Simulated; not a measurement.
# Bi2O9SrTa2, a composed functional: a self-consistent calculation at fixed positions

Program: an electronic-structure code (development build), plane waves with its own PAW datasets. The cell is strained, with displaced atoms. It was generated, and needn't be a real material.

## Input

Lengths are in Å, energies in eV and positions fractional. Keys for the starting density, mixing and convergence are left out.

```yaml
crystal:
  lattice:
    - [-2.14362327, 1.86487892, 12.73557682]
    - [1.97417952, -2.04098312, 12.73661713]
    - [2.1296286, 2.02698846, -12.76308303]
  atoms:
    - { symbol: Bi, position: [0.22773641, 0.21131811, 0.0379179] }
    - { symbol: Bi, position: [0.79605415, 0.80972305, 0.00902876] }
    - { symbol: O, position: [0.51418819, 0.49861982, 0.01063163] }
    - { symbol: O, position: [0.35582948, 0.36204895, 0.02187581] }
    - { symbol: O, position: [0.63169109, 0.65577482, 0.97984974] }
    - { symbol: Sr, position: [0.95281893, 0.00967404, 0.96306016] }
    - { symbol: O, position: [0.76233163, 0.22935252, 0.49563626] }
    - { symbol: O, position: [0.24733277, 0.76031365, 0.5035138] }
    - { symbol: O, position: [0.55934164, 0.07340666, 0.48490326] }
    - { symbol: O, position: [0.06569714, 0.56003912, 0.47251381] }
    - { symbol: O, position: [0.42854708, 0.91808826, 0.49460942] }
    - { symbol: O, position: [0.9274084, 0.41557125, 0.4911444] }
    - { symbol: Ta, position: [0.41714547, 0.4248871, 0.00905547] }
    - { symbol: Ta, position: [0.58617602, 0.61273432, 0.03514299] }
kpoints:
  mp_grid: { grid: [5, 5, 6], shift: [0.5, 0.5, 0.5] }
magnetization:
  spin_polarized: false
scf:
  occupations: { method: fermi_dirac }
  lower_state_search: "off"
hamiltonian:
  pseudopotentials: { kind: paw }
  xc: { exchange: r2scan, correlation: pbe }
basis:
  ecutwfc: 500
```

## Result

- Free energy: -53386.9121 eV per cell, -3813.3509 eV per atom (its zero depends on the PAW datasets)
- Energy extrapolated to zero smearing: -53386.9120 eV per cell
- Valence electrons: 120
- k-points at the start of the run: 75
- Spin: not polarised

Electrons near each atom are the smooth valence density's integral over a sphere (radii in Å: Bi 1.40, O 0.95, Sr 1.40, Ta 1.40). The spheres may overlap, only waves up to 11 Å⁻¹ are summed, and the values aren't ionic charges.

| Atom | Electrons |
|---|---|
| Bi 1 | 12.42 |
| Bi 2 | 12.45 |
| O 3 | 5.80 |
| O 4 | 5.83 |
| O 5 | 5.74 |
| Sr 6 | 8.04 |
| O 7 | 5.68 |
| O 8 | 5.68 |
| O 9 | 5.80 |
| O 10 | 5.87 |
| O 11 | 5.79 |
| O 12 | 5.87 |
| Ta 13 | 12.13 |
| Ta 14 | 12.01 |

Long-wave Fourier components of the smooth valence density, as the integral over the cell of the density times exp(-iG·r), in electrons:

| h k l | d, Å | Re | Im |
|---|---|---|---|
| 1 1 -1 | 12.734 | 2.79 | -0.15 |
| 2 2 -2 | 6.367 | 7.40 | 0.12 |
| 3 3 -3 | 4.245 | -21.4 | -0.40 |
| 1 0 -1 | 4.060 | -14.2 | -0.61 |
| 0 1 0 | 4.043 | -12.3 | 0.78 |
| 0 1 -1 | 3.855 | -11.9 | -1.59 |
| 1 0 0 | 3.839 | -15.6 | 1.64 |
| 2 1 -2 | 3.714 | -4.37 | -0.36 |
| 1 2 -1 | 3.676 | -4.99 | -0.28 |
| 1 2 -2 | 3.557 | -4.68 | -3.87 |
| 2 1 -1 | 3.519 | -4.23 | 3.25 |
| 3 2 -3 | 3.216 | 27.0 | 2.97 |
| 4 4 -4 | 3.184 | -14.8 | -0.48 |
| 2 3 -2 | 3.175 | 29.5 | -2.05 |

This state isn't known to be the ground state.
